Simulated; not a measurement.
# SrZn4As3, PBE: a self-consistent calculation at fixed positions

Program: an electronic-structure code (development build), plane waves with its own PAW datasets. The cell is a known structure type with other elements put in, at an estimated volume. It was generated, and needn't be a real material.

## Input

Lengths are in Å, energies in eV and positions fractional. Keys for the starting density, mixing and convergence are left out.

```yaml
crystal:
  lattice:
    - [2.111971, 3.658035, 0.0]
    - [-2.111971, 3.658035, 0.0]
    - [0.0, -2.43869, 11.096618]
  atoms:
    - { symbol: Sr, position: [0.5, 0.5, 0.5] }
    - { symbol: Zn, position: [0.09206, 0.09206, 0.27618] }
    - { symbol: Zn, position: [0.90794, 0.90794, 0.72382] }
    - { symbol: Zn, position: [0.3006, 0.3006, 0.9018] }
    - { symbol: Zn, position: [0.6994, 0.6994, 0.0982] }
    - { symbol: As, position: [0.22599, 0.22599, 0.67797] }
    - { symbol: As, position: [0.77401, 0.77401, 0.32203] }
    - { symbol: As, position: [0.0, 0.0, 0.0] }
kpoints:
  mp_grid: { grid: [5, 5, 2], shift: [0.0, 0.0, 0.5] }
magnetization:
  spin_polarized: false
scf:
  occupations: { method: methfessel_paxton, width: 0.0344 }
  lower_state_search: "off"
hamiltonian:
  pseudopotentials: { kind: paw }
  xc: pbe
basis:
  ecutwfc: 420
```

## Result

- Free energy: -31391.5018 eV per cell, -3923.9377 eV per atom (its zero depends on the PAW datasets)
- Energy extrapolated to zero smearing: -31391.5018 eV per cell
- Valence electrons: 103
- k-points at the start of the run: 15
- Spin: not polarised

Electrons near each atom are the smooth valence density's integral over a sphere (radii in Å: Sr 1.40, Zn 1.40, As 1.40). The spheres may overlap, only waves up to 11 Å⁻¹ are summed, and the values aren't ionic charges.

| Atom | Electrons |
|---|---|
| Sr 1 | 8.05 |
| Zn 2 | 11.28 |
| Zn 3 | 11.28 |
| Zn 4 | 11.19 |
| Zn 5 | 11.19 |
| As 6 | 14.29 |
| As 7 | 14.29 |
| As 8 | 14.09 |

Long-wave Fourier components of the smooth valence density, as its integral over the cell times exp(-iG·r), in electrons:

| h k l | d, Å | Re | Im |
|---|---|---|---|
| 0 0 1 | 11.097 | 7.70 | 0.00 |
| 0 0 2 | 5.548 | -8.54 | 0.00 |
| 0 0 3 | 3.699 | 31.7 | 0.00 |
| 0 1 0 | 3.636 | 18.7 | 0.00 |
| 1 0 0 | 3.636 | 18.7 | 0.00 |
| 1 1 -1 | 3.636 | 18.7 | 0.00 |
| 0 1 -1 | 3.573 | -12.1 | 0.00 |
| 1 0 -1 | 3.573 | -12.1 | 0.00 |
| 1 1 0 | 3.573 | -12.1 | 0.00 |
| 0 1 1 | 3.349 | 27.0 | 0.00 |
| 1 0 1 | 3.349 | 27.0 | 0.00 |
| 1 1 -2 | 3.349 | 27.0 | 0.00 |
| 0 1 -2 | 3.206 | -14.3 | 0.00 |
| 1 0 -2 | 3.206 | -14.3 | 0.00 |

This state isn't known to be the ground state.
